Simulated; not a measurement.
# Ag2Sc2O4, a composed functional: a self-consistent calculation at fixed positions

Program: an electronic-structure code (development build), plane waves with its own PAW datasets. The cell matches entry 1509495 of the Crystallography Open Database, at 1.006 times its volume per atom.

## Input

Lengths are in Å, energies in eV and positions fractional. Keys for the starting density, mixing and convergence are left out.

```yaml
crystal:
  lattice:
    - [1.618405, 2.803157, 0.0]
    - [-1.618405, 2.803157, 0.0]
    - [0.0, 0.0, 12.400889]
  atoms:
    - { symbol: Ag, position: [0.3333, 0.3334, 0.25] }
    - { symbol: Ag, position: [0.6666, 0.6667, 0.75] }
    - { symbol: Sc, position: [0.0, 0.0, 0.0] }
    - { symbol: Sc, position: [0.0, 0.0, 0.5] }
    - { symbol: O, position: [0.3333, 0.3334, 0.0818] }
    - { symbol: O, position: [0.6666, 0.6667, 0.5818] }
    - { symbol: O, position: [0.3333, 0.3334, 0.4182] }
    - { symbol: O, position: [0.6667, 0.6667, 0.9182] }
kpoints:
  mp_grid: { grid: [6, 6, 2], shift: [0.0, 0.0, 0.0] }
magnetization:
  spin_polarized: false
scf:
  occupations: { method: fermi_dirac }
  lower_state_search: "off"
hamiltonian:
  pseudopotentials: { kind: paw }
  xc: { exchange: { pbe: 0.76, rpw86: 0.24 }, correlation: lyp }
basis:
  ecutwfc: 420
```

## Result

- Free energy: -21767.7963 eV per cell, -2720.9745 eV per atom (its zero depends on the PAW datasets)
- Energy extrapolated to zero smearing: -21767.7963 eV per cell
- Valence electrons: 84
- k-points at the start of the run: 40
- Spin: not polarised

Electrons near each atom are the smooth valence density's integral over a sphere (radii in Å: Ag 1.40, Sc 1.40, O 0.95). The spheres may overlap, only waves up to 11 Å⁻¹ are summed, and the values aren't ionic charges.

| Atom | Electrons |
|---|---|
| Ag 1 | 18.08 |
| Ag 2 | 18.08 |
| Sc 3 | 9.99 |
| Sc 4 | 9.99 |
| O 5 | 5.74 |
| O 6 | 5.74 |
| O 7 | 5.74 |
| O 8 | 5.74 |

Long-wave Fourier components of the smooth valence density, as the integral over the cell of the density times exp(-iG·r), in electrons:

| h k l | d, Å | Re | Im |
|---|---|---|---|
| 0 0 2 | 6.200 | -3.76 | 0.00 |
| 0 0 4 | 3.100 | 30.4 | 0.00 |
| 0 1 0 | 2.803 | -8.78 | 0.01 |
| 1 0 0 | 2.803 | -8.78 | -0.01 |
| 1 1 0 | 2.803 | -8.77 | 0.00 |
| 0 1 1 | 2.734 | -27.5 | 0.01 |
| 0 1 -1 | 2.734 | 27.5 | -0.01 |
| 1 0 1 | 2.734 | -27.5 | -0.01 |
| 1 0 -1 | 2.734 | 27.5 | 0.01 |
| 1 1 1 | 2.734 | 27.5 | 0.00 |
| 1 1 -1 | 2.734 | -27.5 | 0.00 |
| 0 1 2 | 2.554 | 17.8 | 0.00 |
| 0 1 -2 | 2.554 | 17.8 | 0.00 |
| 1 0 2 | 2.554 | 17.8 | 0.00 |

This state isn't known to be the ground state.
